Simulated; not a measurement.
# NaBiRb2Cl6, PBE: a self-consistent calculation at fixed positions

Program: an electronic-structure code (development build), plane waves with its own PAW datasets. The cell is a known structure type with other elements put in, then strained and with its atoms displaced. It was generated, and needn't be a real material.

## Input

Lengths are in Å, energies in eV and positions fractional. Keys for the starting density, mixing and convergence are left out.

```yaml
crystal:
  lattice:
    - [0.005135, 5.466491, 5.462098]
    - [5.465888, -0.003667, 5.4709]
    - [5.461047, 5.470452, 0.001174]
  atoms:
    - { symbol: Na, position: [0.969508, 0.03167, 0.983525] }
    - { symbol: Bi, position: [0.506861, 0.49618, 0.467429] }
    - { symbol: Rb, position: [0.228042, 0.244446, 0.295371] }
    - { symbol: Rb, position: [0.694361, 0.744255, 0.793209] }
    - { symbol: Cl, position: [0.713563, 0.26478, 0.290681] }
    - { symbol: Cl, position: [0.230318, 0.773257, 0.245105] }
    - { symbol: Cl, position: [0.199366, 0.74736, 0.74938] }
    - { symbol: Cl, position: [0.774442, 0.248217, 0.721576] }
    - { symbol: Cl, position: [0.241621, 0.205126, 0.806311] }
    - { symbol: Cl, position: [0.771178, 0.746067, 0.300793] }
kpoints:
  mp_grid: { grid: [3, 3, 3], shift: [0.5, 0.5, 0.5] }
magnetization:
  spin_polarized: false
scf:
  occupations: { method: fermi_dirac }
  lower_state_search: "off"
hamiltonian:
  pseudopotentials: { kind: paw }
  xc: pbe
basis:
  ecutwfc: 420
```

## Result

- Free energy: -26908.8290 eV per cell, -2690.8829 eV per atom (its zero depends on the PAW datasets)
- Energy extrapolated to zero smearing: -26908.8290 eV per cell
- Valence electrons: 84
- k-points at the start of the run: 14
- Spin: not polarised

Electrons near each atom are the smooth valence density's integral over a sphere (radii in Å: Na 1.40, Bi 1.40, Rb 1.40, Cl 1.28). The spheres may overlap, only waves up to 11 Å⁻¹ are summed, and the values aren't ionic charges.

| Atom | Electrons |
|---|---|
| Na 1 | 8.37 |
| Bi 2 | 12.68 |
| Rb 3 | 7.42 |
| Rb 4 | 7.42 |
| Cl 5 | 6.37 |
| Cl 6 | 6.18 |
| Cl 7 | 6.19 |
| Cl 8 | 6.21 |
| Cl 9 | 6.19 |
| Cl 10 | 6.17 |

Long-wave Fourier components of the smooth valence density, as its integral over the cell times exp(-iG·r), in electrons:

| h k l | d, Å | Re | Im |
|---|---|---|---|
| 0 1 0 | 6.318 | -2.59 | -1.51 |
| 1 1 1 | 6.312 | -3.03 | -2.13 |
| 0 0 1 | 6.310 | -6.43 | -1.30 |
| 1 0 0 | 6.304 | -2.47 | 1.54 |
| 1 0 1 | 5.470 | 16.3 | 1.02 |
| 1 1 0 | 5.466 | 18.2 | -3.54 |
| 0 1 1 | 5.461 | 17.9 | 5.31 |
| 0 1 -1 | 3.869 | 18.5 | -2.58 |
| 1 2 1 | 3.867 | 18.8 | 1.22 |
| 1 1 2 | 3.865 | 16.1 | -3.80 |
| 1 -1 0 | 3.865 | 17.9 | -0.83 |
| 2 1 1 | 3.864 | 17.0 | 11.7 |
| 1 0 -1 | 3.860 | 17.4 | -3.91 |
| 1 -1 1 | 3.300 | -3.28 | 1.95 |

This state isn't known to be the ground state.
